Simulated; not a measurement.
# O6NiMoSr2, PBE: a self-consistent calculation at fixed positions

Program: an electronic-structure code (development build), plane waves with its own PAW datasets. The cell matches entry 4031530 of the Crystallography Open Database, at 1.049 times its volume per atom.

## Input

Lengths are in Å, energies in eV and positions fractional. Keys for the starting density, mixing and convergence are left out.

```yaml
crystal:
  lattice:
    - [0.0, 5.638686, 0.0]
    - [5.638686, 0.0, 0.0]
    - [2.819343, 2.819343, -4.011287]
  atoms:
    - { symbol: O, position: [0.2426, 0.2426, 0.5148] }
    - { symbol: O, position: [0.7574, 0.7574, 0.4852] }
    - { symbol: Ni, position: [0.5, 0.5, 0.0] }
    - { symbol: Mo, position: [0.0, 0.0, 0.0] }
    - { symbol: Sr, position: [0.75, 0.25, 0.5] }
    - { symbol: Sr, position: [0.25, 0.75, 0.5] }
    - { symbol: O, position: [0.2187, 0.2689, 0.0] }
    - { symbol: O, position: [0.2689, 0.7813, 0.0] }
    - { symbol: O, position: [0.7813, 0.7311, 0.0] }
    - { symbol: O, position: [0.7311, 0.2187, 0.0] }
kpoints:
  mp_grid: { grid: [4, 4, 5], shift: [0.5, 0.5, 0.5] }
magnetization:
  spin_polarized: false
scf:
  occupations: { method: fermi_dirac }
  lower_state_search: "off"
hamiltonian:
  pseudopotentials: { kind: paw }
  xc: pbe
basis:
  ecutwfc: 420
```

## Result

- Free energy: -21295.4632 eV per cell, -2129.5463 eV per atom (its zero depends on the PAW datasets)
- Energy extrapolated to zero smearing: -21295.3957 eV per cell
- Valence electrons: 88
- k-points at the start of the run: 40
- Spin: not polarised

Electrons near each atom are the smooth valence density's integral over a sphere (radii in Å: O 0.95, Ni 1.38, Mo 1.40, Sr 1.40). The spheres may overlap, only waves up to 11 Å⁻¹ are summed, and the values aren't ionic charges.

| Atom | Electrons |
|---|---|
| O 1 | 5.69 |
| O 2 | 5.69 |
| Ni 3 | 17.73 |
| Mo 4 | 13.47 |
| Sr 5 | 8.00 |
| Sr 6 | 8.00 |
| O 7 | 5.69 |
| O 8 | 5.69 |
| O 9 | 5.69 |
| O 10 | 5.69 |

Long-wave Fourier components of the smooth valence density, as its integral over the cell times exp(-iG·r), in electrons:

| h k l | d, Å | Re | Im |
|---|---|---|---|
| 0 1 0 | 4.613 | -3.98 | 0.00 |
| 0 1 1 | 4.613 | -3.98 | 0.00 |
| 1 0 0 | 4.613 | -3.98 | 0.00 |
| 1 0 1 | 4.613 | -3.98 | 0.00 |
| 0 0 1 | 4.011 | 22.7 | 0.00 |
| 1 1 1 | 3.987 | 22.1 | 0.00 |
| 1 -1 0 | 3.987 | 22.1 | 0.00 |
| 1 1 0 | 2.828 | 19.7 | 0.00 |
| 1 -1 1 | 2.828 | 19.7 | 0.00 |
| 1 -1 -1 | 2.828 | 19.7 | 0.00 |
| 1 1 2 | 2.828 | 19.7 | 0.00 |
| 0 2 1 | 2.819 | 20.9 | 0.00 |
| 2 0 1 | 2.819 | 20.9 | 0.00 |
| 0 1 -1 | 2.416 | -6.69 | 0.00 |

This state isn't known to be the ground state.
